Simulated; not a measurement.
# Br4Zn8N4, PBEsol: a self-consistent calculation at fixed positions

Program: an electronic-structure code (development build), plane waves with its own PAW datasets. The cell is a known structure type with other elements put in, at an estimated volume, with no exact symmetry. It was generated, and needn't be a real material.

## Input

Lengths are in Å, energies in eV and positions fractional. Keys for the starting density, mixing and convergence are left out.

```yaml
crystal:
  lattice:
    - [6.20287841, 0.15911232, 0.15829833]
    - [0.19563069, 7.67040344, 0.14697557]
    - [0.15504137, 0.11708025, 5.92688508]
  atoms:
    - { symbol: Br, position: [0.417823, 0.378983, 0.376261] }
    - { symbol: Br, position: [0.57373, 0.620624, 0.875707] }
    - { symbol: Br, position: [0.077523, 0.878291, 0.873154] }
    - { symbol: Br, position: [0.919763, 0.115852, 0.374222] }
    - { symbol: Zn, position: [0.63384, 0.684545, 0.349849] }
    - { symbol: Zn, position: [0.374567, 0.31787, 0.845427] }
    - { symbol: Zn, position: [0.868607, 0.18174, 0.838947] }
    - { symbol: Zn, position: [0.135421, 0.822514, 0.348943] }
    - { symbol: Zn, position: [0.482338, 0.96818, 0.655755] }
    - { symbol: Zn, position: [0.523152, 0.033458, 0.155623] }
    - { symbol: Zn, position: [0.017473, 0.468846, 0.154426] }
    - { symbol: Zn, position: [0.977316, 0.532985, 0.660467] }
    - { symbol: "N", position: [0.429023, 0.875937, 0.373956] }
    - { symbol: "N", position: [0.566422, 0.12006, 0.870905] }
    - { symbol: "N", position: [0.06813, 0.375845, 0.875768] }
    - { symbol: "N", position: [0.928953, 0.623488, 0.371892] }
kpoints:
  mp_grid: { grid: [3, 3, 3], shift: [0.0, 0.5, 0.5] }
magnetization:
  spin_polarized: false
scf:
  occupations: { method: fermi_dirac }
  lower_state_search: "off"
hamiltonian:
  pseudopotentials: { kind: paw }
  xc: pbesol
basis:
  ecutwfc: 420
```

## Result

- Free energy: -38712.9983 eV per cell, -2419.5624 eV per atom (its zero depends on the PAW datasets)
- Energy extrapolated to zero smearing: -38712.9983 eV per cell
- Valence electrons: 144
- k-points at the start of the run: 14
- Spin: not polarised

Electrons near each atom are the smooth valence density's integral over a sphere (radii in Å: Br 1.40, Zn 1.40, N 1.02). The spheres may overlap, only waves up to 11 Å⁻¹ are summed, and the values aren't ionic charges.

| Atom | Electrons |
|---|---|
| Br 1 | 6.06 |
| Br 2 | 6.07 |
| Br 3 | 6.08 |
| Br 4 | 6.09 |
| Zn 5 | 11.70 |
| Zn 6 | 11.67 |
| Zn 7 | 11.45 |
| Zn 8 | 11.52 |
| Zn 9 | 11.70 |
| Zn 10 | 11.97 |
| Zn 11 | 11.91 |
| Zn 12 | 11.92 |
| N 13 | 5.01 |
| N 14 | 5.02 |
| N 15 | 5.00 |
| N 16 | 4.99 |

Long-wave Fourier components of the smooth valence density, as its integral over the cell times exp(-iG·r), in electrons:

| h k l | d, Å | Re | Im |
|---|---|---|---|
| 0 1 0 | 7.659 | 0.62 | 0.18 |
| 1 0 0 | 6.191 | -0.41 | 0.69 |
| 0 0 1 | 5.918 | -0.48 | 0.79 |
| 1 1 0 | 4.936 | -26.6 | 0.15 |
| 0 1 1 | 4.769 | 21.9 | -24.7 |
| 1 -1 0 | 4.702 | -26.6 | -0.38 |
| 0 1 -1 | 4.601 | -23.4 | -23.9 |
| 1 0 1 | 4.389 | -0.25 | -0.17 |
| 1 0 -1 | 4.175 | 0.44 | 0.00 |
| 1 1 1 | 3.915 | -5.69 | 9.25 |
| 0 2 0 | 3.829 | 11.5 | 0.18 |
| 1 -1 1 | 3.709 | -5.57 | 7.85 |
| 1 1 -1 | 3.677 | 4.89 | 8.49 |
| 1 -1 -1 | 3.654 | 4.45 | 8.42 |

This state isn't known to be the ground state.
